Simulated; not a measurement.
# Sc2, r2SCAN: a self-consistent calculation at fixed positions

Program: an electronic-structure code (development build), plane waves with its own PAW datasets. The cell is a known structure type with other elements put in, then strained and with its atoms displaced. It was generated, and needn't be a real material.

## Input

Lengths are in Å, energies in eV and positions fractional. Keys for the starting density, mixing and convergence are left out.

```yaml
crystal:
  lattice:
    - [3.61748, -0.08447, -0.010799]
    - [-0.08447, 3.561868, 0.0239]
    - [-0.010799, 0.0239, 3.60036]
  atoms:
    - { symbol: Sc, position: [0.515353, 0.514833, 0.473145] }
    - { symbol: Sc, position: [0.015132, 0.983216, 0.992167] }
kpoints:
  mp_grid: { grid: [5, 5, 5], shift: [0.0, 0.0, 0.5] }
magnetization:
  spin_polarized: false
scf:
  occupations: { method: methfessel_paxton, width: 0.0107 }
  lower_state_search: "off"
hamiltonian:
  pseudopotentials: { kind: paw }
  xc: r2scan
basis:
  ecutwfc: 500
```

## Result

- Free energy: -4280.8919 eV per cell, -2140.4459 eV per atom (its zero depends on the PAW datasets)
- Energy extrapolated to zero smearing: -4280.8919 eV per cell
- Valence electrons: 22
- k-points at the start of the run: 63
- Spin: not polarised

Electrons near each atom are the smooth valence density's integral over a sphere (radii in Å: Sc 1.40). The spheres may overlap, only waves up to 11 Å⁻¹ are summed, and the values aren't ionic charges.

| Atom | Electrons |
|---|---|
| Sc 1 | 9.50 |
| Sc 2 | 9.50 |

Long-wave Fourier components of the smooth valence density, as its integral over the cell times exp(-iG·r), in electrons:

| h k l | d, Å | Re | Im |
|---|---|---|---|
| 0 0 1 | 3.600 | 0.09 | -0.86 |
| 0 1 0 | 3.559 | -0.01 | 1.43 |
| 1 -1 0 | 2.598 | 10.8 | -1.10 |
| 1 0 -1 | 2.558 | 10.5 | -2.18 |
| 0 1 1 | 2.548 | 10.6 | 1.23 |
| 1 0 1 | 2.544 | 10.7 | 0.14 |
| 0 1 -1 | 2.514 | 10.4 | -1.07 |
| 1 1 0 | 2.478 | 10.4 | -0.94 |
| 1 -1 -1 | 2.120 | -0.07 | -0.33 |
| 1 -1 1 | 2.093 | 0.01 | -1.34 |
| 1 1 1 | 2.046 | -0.01 | 0.33 |
| 1 1 -1 | 2.036 | 0.26 | 1.29 |
| 2 0 0 | 1.807 | 7.12 | -1.38 |
| 0 0 2 | 1.800 | 6.99 | 1.55 |

This state isn't known to be the ground state.
